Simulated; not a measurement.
# KClCd3, CAM-B3LYP: a self-consistent calculation at fixed positions

Program: an electronic-structure code (development build), plane waves with its own PAW datasets. The cell is a known structure type with other elements put in, at an estimated volume. It was generated, and needn't be a real material.

## Input

Lengths are in Å, energies in eV and positions fractional. Keys for the starting density, mixing and convergence are left out.

```yaml
crystal:
  lattice:
    - [3.466287, 2.001258, 3.138102]
    - [-3.466287, 2.001258, 3.138102]
    - [0.0, -4.002528, 3.138102]
  atoms:
    - { symbol: K, position: [0.0, 0.0, 0.0] }
    - { symbol: Cl, position: [0.483, 0.483, 0.483] }
    - { symbol: Cd, position: [0.544, 0.116, 0.544] }
    - { symbol: Cd, position: [0.544, 0.544, 0.116] }
    - { symbol: Cd, position: [0.116, 0.544, 0.544] }
kpoints:
  mp_grid: { grid: [2, 2, 2], shift: [0, 0, 0] }
magnetization:
  spin_polarized: false
scf:
  occupations: { method: fermi_dirac }
hamiltonian:
  pseudopotentials: { kind: paw }
  xc: cam_b3lyp
basis:
  ecutwfc: 420
```

## Result

The hybrid ran on the mesh above. Its free energy and density were then corrected to a 4×4×4 mesh, by adding the change that a BLYP run showed between the two meshes.

- Free energy: -27437.7961 eV per cell, -5487.5592 eV per atom (its zero depends on the PAW datasets)
- Valence electrons: 76
- k-points at the start of the run: 4
- Spin: not polarised

Electrons near each atom are the smooth valence density's integral over a sphere (radii in Å: K 1.40, Cl 1.28, Cd 1.40). The spheres may overlap, only waves up to 11 Å⁻¹ are summed, and the values aren't ionic charges.

| Atom | Electrons |
|---|---|
| K 1 | 7.88 |
| Cl 2 | 8.35 |
| Cd 3 | 19.42 |
| Cd 4 | 19.42 |
| Cd 5 | 19.42 |

Long-wave Fourier components of the smooth valence density, as its integral over the cell times exp(-iG·r), in electrons:

| h k l | d, Å | Re | Im |
|---|---|---|---|
| 0 1 0 | 5.062 | -18.5 | -2.45 |
| 1 0 0 | 5.062 | -18.5 | -2.45 |
| 0 0 1 | 5.062 | -18.5 | -2.45 |
| 0 1 1 | 3.704 | 6.79 | 18.5 |
| 1 0 1 | 3.704 | 6.79 | 18.5 |
| 1 1 0 | 3.704 | 6.79 | 18.5 |
| 1 -1 0 | 3.466 | -1.88 | 0.00 |
| 0 1 -1 | 3.466 | -1.88 | 0.00 |
| 1 0 -1 | 3.466 | -1.88 | 0.00 |
| 1 1 1 | 3.138 | 13.6 | -41.2 |
| 1 -1 1 | 2.860 | 33.5 | -15.5 |
| 1 -1 -1 | 2.860 | 33.5 | 15.5 |
| 1 1 -1 | 2.860 | 33.5 | -15.5 |
| 0 2 0 | 2.531 | 28.5 | -23.4 |

This state isn't known to be the ground state.
